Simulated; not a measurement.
# Ga8Cl8Te8, a composed functional: a self-consistent calculation at fixed positions

Program: an electronic-structure code (development build), plane waves with its own PAW datasets. The cell is strained, with displaced atoms. It was generated, and needn't be a real material.

## Input

Lengths are in Å, energies in eV and positions fractional. Keys for the starting density, mixing and convergence are left out.

```yaml
crystal:
  lattice:
    - [5.8936, 0.024428, 0.024699]
    - [0.077613, 14.457093, 4.09446]
    - [0.034457, 0.009876, 8.15392]
  atoms:
    - { symbol: Ga, position: [0.988051, 0.309939, 0.347457] }
    - { symbol: Ga, position: [0.029877, 0.32848, 0.839755] }
    - { symbol: Ga, position: [0.979047, 0.6851, 0.189195] }
    - { symbol: Ga, position: [0.983932, 0.681027, 0.652093] }
    - { symbol: Ga, position: [0.480552, 0.196996, 0.142728] }
    - { symbol: Ga, position: [0.546665, 0.193677, 0.650287] }
    - { symbol: Ga, position: [0.499565, 0.812197, 0.329636] }
    - { symbol: Ga, position: [0.480258, 0.792777, 0.850626] }
    - { symbol: Cl, position: [0.309555, 0.411352, 0.303395] }
    - { symbol: Cl, position: [0.289647, 0.434601, 0.813348] }
    - { symbol: Cl, position: [0.747119, 0.566661, 0.228099] }
    - { symbol: Cl, position: [0.752916, 0.562707, 0.721121] }
    - { symbol: Cl, position: [0.774446, 0.078646, 0.206642] }
    - { symbol: Cl, position: [0.775804, 0.070532, 0.721461] }
    - { symbol: Cl, position: [0.234086, 0.923404, 0.298291] }
    - { symbol: Cl, position: [0.257909, 0.923206, 0.800274] }
    - { symbol: Te, position: [0.259495, 0.158777, 0.4192] }
    - { symbol: Te, position: [0.218389, 0.155808, 0.946417] }
    - { symbol: Te, position: [0.790728, 0.851364, 0.061006] }
    - { symbol: Te, position: [0.742072, 0.849691, 0.588147] }
    - { symbol: Te, position: [0.774198, 0.345913, 0.080828] }
    - { symbol: Te, position: [0.74703, 0.334967, 0.570413] }
    - { symbol: Te, position: [0.245986, 0.670537, 0.410653] }
    - { symbol: Te, position: [0.233831, 0.660634, 0.917068] }
kpoints:
  mp_grid: { grid: [3, 2, 3], shift: [0.0, 0.0, 0.5] }
magnetization:
  spin_polarized: false
scf:
  occupations: { method: fermi_dirac, width: 0.0197 }
  lower_state_search: "off"
hamiltonian:
  pseudopotentials: { kind: paw }
  xc:
    exchange: { pbe: { weight: 1.0, kappa: 0.669, mu: 0.2122 } }
    correlation: pbesol
basis:
  ecutwfc: 420
```

## Result

- Free energy: -94759.2882 eV per cell, -3948.3037 eV per atom (its zero depends on the PAW datasets)
- Energy extrapolated to zero smearing: -94759.2882 eV per cell
- Valence electrons: 288
- k-points at the start of the run: 10
- Spin: not polarised

Electrons near each atom are the smooth valence density's integral over a sphere (radii in Å: Ga 1.40, Cl 1.28, Te 1.40). The spheres may overlap, only waves up to 11 Å⁻¹ are summed, and the values aren't ionic charges.

| Atom | Electrons |
|---|---|
| Ga 1 | 12.23 |
| Ga 2 | 12.12 |
| Ga 3 | 12.26 |
| Ga 4 | 12.16 |
| Ga 5 | 12.11 |
| Ga 6 | 12.16 |
| Ga 7 | 12.07 |
| Ga 8 | 12.17 |
| Cl 9 | 6.16 |
| Cl 10 | 6.20 |
| Cl 11 | 6.20 |
| Cl 12 | 6.21 |
| Cl 13 | 6.16 |
| Cl 14 | 6.19 |
| Cl 15 | 6.20 |
| Cl 16 | 6.19 |
| Te 17 | 14.15 |
| Te 18 | 14.11 |
| Te 19 | 14.04 |
| Te 20 | 14.10 |
| Te 21 | 14.22 |
| Te 22 | 14.27 |
| Te 23 | 14.32 |
| Te 24 | 14.24 |

Long-wave Fourier components of the smooth valence density, as its integral over the cell times exp(-iG·r), in electrons:

| h k l | d, Å | Re | Im |
|---|---|---|---|
| 0 1 0 | 14.452 | -1.52 | -0.76 |
| 0 1 1 | 7.852 | -1.91 | -1.10 |
| 0 0 1 | 7.843 | 1.62 | -3.08 |
| 0 2 0 | 7.226 | -83.9 | 3.00 |
| 0 2 1 | 6.231 | 2.30 | 5.79 |
| 0 1 -1 | 6.217 | 3.38 | 1.40 |
| 1 0 0 | 5.893 | 6.89 | 1.93 |
| 1 1 0 | 5.473 | -25.0 | 0.56 |
| 1 -1 0 | 5.441 | -30.0 | -2.16 |
| 0 3 0 | 4.817 | 4.12 | -1.02 |
| 1 1 1 | 4.737 | -5.04 | -0.39 |
| 1 0 1 | 4.725 | 0.99 | -6.97 |
| 0 3 1 | 4.721 | -3.47 | -5.42 |
| 0 2 -1 | 4.710 | 4.89 | -3.22 |

This state isn't known to be the ground state.
